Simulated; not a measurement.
# LuGe2Ru2, r2SCAN: a self-consistent calculation at fixed positions

Program: an electronic-structure code (development build), plane waves with its own PAW datasets. The cell is a known structure type with other elements put in, then strained and with its atoms displaced. It was generated, and needn't be a real material.

## Input

Lengths are in Å, energies in eV and positions fractional. Keys for the starting density, mixing and convergence are left out.

```yaml
crystal:
  lattice:
    - [-0.021861, 4.205059, -0.012123]
    - [4.208801, -0.021861, -0.008641]
    - [2.103346, 2.105454, -4.799822]
  atoms:
    - { symbol: Lu, position: [0.019454, 0.015775, 0.015289] }
    - { symbol: Ge, position: [0.380854, 0.371804, 0.276929] }
    - { symbol: Ge, position: [0.645638, 0.633165, 0.776131] }
    - { symbol: Ru, position: [0.753548, 0.24845, 0.497276] }
    - { symbol: Ru, position: [0.260194, 0.731207, 0.506552] }
kpoints:
  mp_grid: { grid: [5, 5, 4], shift: [0.5, 0.0, 0.0] }
magnetization:
  spin_polarized: false
scf:
  occupations: { method: fermi_dirac }
  lower_state_search: "off"
hamiltonian:
  pseudopotentials: { kind: paw }
  xc: r2scan
basis:
  ecutwfc: 500
```

## Result

- Free energy: -35133.7549 eV per cell, -7026.7510 eV per atom (its zero depends on the PAW datasets)
- Energy extrapolated to zero smearing: -35133.7105 eV per cell
- Valence electrons: 85
- k-points at the start of the run: 51
- Spin: not polarised

Electrons near each atom are the smooth valence density's integral over a sphere (radii in Å: Lu 1.40, Ge 1.40, Ru 1.40). The spheres may overlap, only waves up to 11 Å⁻¹ are summed, and the values aren't ionic charges.

| Atom | Electrons |
|---|---|
| Lu 1 | 22.80 |
| Ge 2 | 13.87 |
| Ge 3 | 13.54 |
| Ru 4 | 15.47 |
| Ru 5 | 15.48 |

Long-wave Fourier components of the smooth valence density, as its integral over the cell times exp(-iG·r), in electrons:

| h k l | d, Å | Re | Im |
|---|---|---|---|
| 0 0 1 | 4.789 | -5.27 | -1.71 |
| 0 1 1 | 3.859 | 3.88 | -0.86 |
| 1 0 1 | 3.858 | 4.47 | -0.29 |
| 0 1 0 | 3.847 | 3.10 | -1.78 |
| 1 0 0 | 3.842 | 4.06 | -1.12 |
| 1 -1 0 | 2.990 | 17.2 | 0.38 |
| 1 1 1 | 2.959 | 15.5 | -10.6 |
| 1 0 2 | 2.550 | 24.2 | -9.48 |
| 0 1 2 | 2.549 | 26.1 | -8.52 |
| 0 1 -1 | 2.539 | 29.4 | 1.98 |
| 1 -1 1 | 2.538 | 31.4 | -3.79 |
| 1 0 -1 | 2.536 | 28.1 | 0.68 |
| 1 -1 -1 | 2.535 | 31.2 | -0.44 |
| 1 1 2 | 2.525 | 31.4 | -6.74 |

This state isn't known to be the ground state.
